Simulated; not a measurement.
# Cs2Cd2Sb2F2, PBE: a self-consistent calculation at fixed positions

Program: an electronic-structure code (development build), plane waves with its own PAW datasets. The cell is a known structure type with other elements put in, then strained and with its atoms displaced. It was generated, and needn't be a real material.

## Input

Lengths are in Å, energies in eV and positions fractional. Keys for the starting density, mixing and convergence are left out.

```yaml
crystal:
  lattice:
    - [4.922995, -0.194761, 0.024132]
    - [-0.194761, 4.879745, 0.019009]
    - [0.05133, 0.040433, 10.206756]
  atoms:
    - { symbol: Cs, position: [0.281367, 0.277337, 0.36435] }
    - { symbol: Cs, position: [0.746132, 0.788878, 0.637516] }
    - { symbol: Cd, position: [0.253208, 0.73846, 0.997619] }
    - { symbol: Cd, position: [0.738786, 0.249771, 0.008225] }
    - { symbol: Sb, position: [0.284425, 0.246165, 0.818667] }
    - { symbol: Sb, position: [0.74368, 0.791941, 0.19366] }
    - { symbol: F, position: [0.225688, 0.728403, 0.502798] }
    - { symbol: F, position: [0.729786, 0.213674, 0.503406] }
kpoints:
  mp_grid: { grid: [4, 4, 2], shift: [0.0, 0.0, 0.0] }
magnetization:
  spin_polarized: false
scf:
  occupations: { method: methfessel_paxton, width: 0.0246 }
  lower_state_search: "off"
hamiltonian:
  pseudopotentials: { kind: paw }
  xc: pbe
basis:
  ecutwfc: 420
```

## Result

- Free energy: -42438.3594 eV per cell, -5304.7949 eV per atom (its zero depends on the PAW datasets)
- Energy extrapolated to zero smearing: -42438.3592 eV per cell
- Valence electrons: 102
- k-points at the start of the run: 20
- Spin: not polarised

Electrons near each atom are the smooth valence density's integral over a sphere (radii in Å: Cs 1.40, Cd 1.40, Sb 1.40, F 0.96). The spheres may overlap, only waves up to 11 Å⁻¹ are summed, and the values aren't ionic charges.

| Atom | Electrons |
|---|---|
| Cs 1 | 6.71 |
| Cs 2 | 6.72 |
| Cd 3 | 18.60 |
| Cd 4 | 18.62 |
| Sb 5 | 12.94 |
| Sb 6 | 12.93 |
| F 7 | 6.65 |
| F 8 | 6.67 |

Long-wave Fourier components of the smooth valence density, as its integral over the cell times exp(-iG·r), in electrons:

| h k l | d, Å | Re | Im |
|---|---|---|---|
| 0 0 1 | 10.206 | 24.6 | -0.78 |
| 0 0 2 | 5.103 | 28.6 | -0.44 |
| 1 0 0 | 4.911 | -5.66 | 0.35 |
| 0 1 0 | 4.868 | 3.17 | -0.41 |
| 1 0 1 | 4.444 | 11.8 | -1.86 |
| 0 1 1 | 4.408 | 10.9 | -1.91 |
| 1 0 -1 | 4.407 | -16.0 | 0.27 |
| 0 1 -1 | 4.380 | -12.5 | -0.09 |
| 1 -1 0 | 3.603 | -14.4 | 2.44 |
| 1 0 2 | 3.557 | 24.6 | -3.43 |
| 0 1 2 | 3.537 | 17.0 | -4.00 |
| 1 0 -2 | 3.520 | -23.1 | 0.52 |
| 0 1 -2 | 3.508 | -22.2 | 2.41 |
| 0 0 3 | 3.402 | 5.47 | 1.08 |

This state isn't known to be the ground state.
